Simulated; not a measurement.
# BC2NMg2Pt6, r2SCAN: a self-consistent calculation at fixed positions

Program: an electronic-structure code (development build), plane waves with its own PAW datasets. The cell is a stack of two films. It was generated, and needn't be a real material.

## Input

Lengths are in Å, energies in eV and positions fractional. Keys for the starting density, mixing and convergence are left out.

```yaml
crystal:
  lattice:
    - [3.168112, 0.00044, -0.003631]
    - [-0.000502, -3.611477, 0.001503]
    - [-0.013956, -0.005067, 12.168866]
  atoms:
    - { symbol: B, position: [0.782298, 0.719851, 0.118222] }
    - { symbol: C, position: [0.282755, 0.470412, 0.115642] }
    - { symbol: C, position: [0.278733, 0.239718, 0.039962] }
    - { symbol: "N", position: [0.787656, 0.991249, 0.042418] }
    - { symbol: Mg, position: [0.138835, 0.390041, 0.296099] }
    - { symbol: Mg, position: [0.125287, 0.389866, 0.689521] }
    - { symbol: Pt, position: [0.624678, 0.399324, 0.495718] }
    - { symbol: Pt, position: [0.636967, 0.385485, 0.87661] }
    - { symbol: Pt, position: [0.123349, 0.886917, 0.490705] }
    - { symbol: Pt, position: [0.111681, 0.88057, 0.8867] }
    - { symbol: Pt, position: [0.644122, 0.899898, 0.298596] }
    - { symbol: Pt, position: [0.643285, 0.900422, 0.687544] }
kpoints:
  mp_grid: { grid: [6, 5, 2], shift: [0.5, 0.0, 0.0] }
magnetization:
  spin_polarized: false
scf:
  occupations: { method: fermi_dirac, width: 0.0191 }
  lower_state_search: "off"
hamiltonian:
  pseudopotentials: { kind: paw }
  xc: r2scan
basis:
  ecutwfc: 500
```

## Result

- Free energy: -80108.9182 eV per cell, -6675.7432 eV per atom (its zero depends on the PAW datasets)
- Energy extrapolated to zero smearing: -80108.9155 eV per cell
- Valence electrons: 144
- k-points at the start of the run: 30
- Spin: not polarised

Electrons near each atom are the smooth valence density's integral over a sphere (radii in Å: B 1.15, C 1.06, N 1.02, Mg 1.40, Pt 1.40). The spheres may overlap, only waves up to 11 Å⁻¹ are summed, and the values aren't ionic charges.

| Atom | Electrons |
|---|---|
| B 1 | 3.73 |
| C 2 | 4.51 |
| C 3 | 4.31 |
| N 4 | 5.14 |
| Mg 5 | 9.85 |
| Mg 6 | 9.90 |
| Pt 7 | 17.67 |
| Pt 8 | 17.70 |
| Pt 9 | 17.68 |
| Pt 10 | 17.68 |
| Pt 11 | 17.32 |
| Pt 12 | 17.29 |

Long-wave Fourier components of the smooth valence density, as its integral over the cell times exp(-iG·r), in electrons:

| h k l | d, Å | Re | Im |
|---|---|---|---|
| 0 0 1 | 12.169 | -14.0 | 14.5 |
| 0 0 2 | 6.084 | 3.37 | 20.8 |
| 0 0 3 | 4.056 | -4.64 | 13.9 |
| 0 1 0 | 3.611 | 8.52 | 4.75 |
| 0 1 1 | 3.463 | 0.04 | -3.45 |
| 0 1 -1 | 3.461 | -1.47 | -3.31 |
| 1 0 0 | 3.168 | -2.88 | 8.65 |
| 0 1 2 | 3.107 | -2.70 | -2.49 |
| 0 1 -2 | 3.104 | -1.55 | -3.59 |
| 1 0 -1 | 3.068 | 4.92 | -2.47 |
| 1 0 1 | 3.064 | 0.80 | -1.12 |
| 0 0 4 | 3.042 | 6.24 | 2.91 |
| 1 0 -2 | 2.813 | 4.34 | -5.85 |
| 1 0 2 | 2.807 | 3.05 | -2.89 |

This state isn't known to be the ground state.
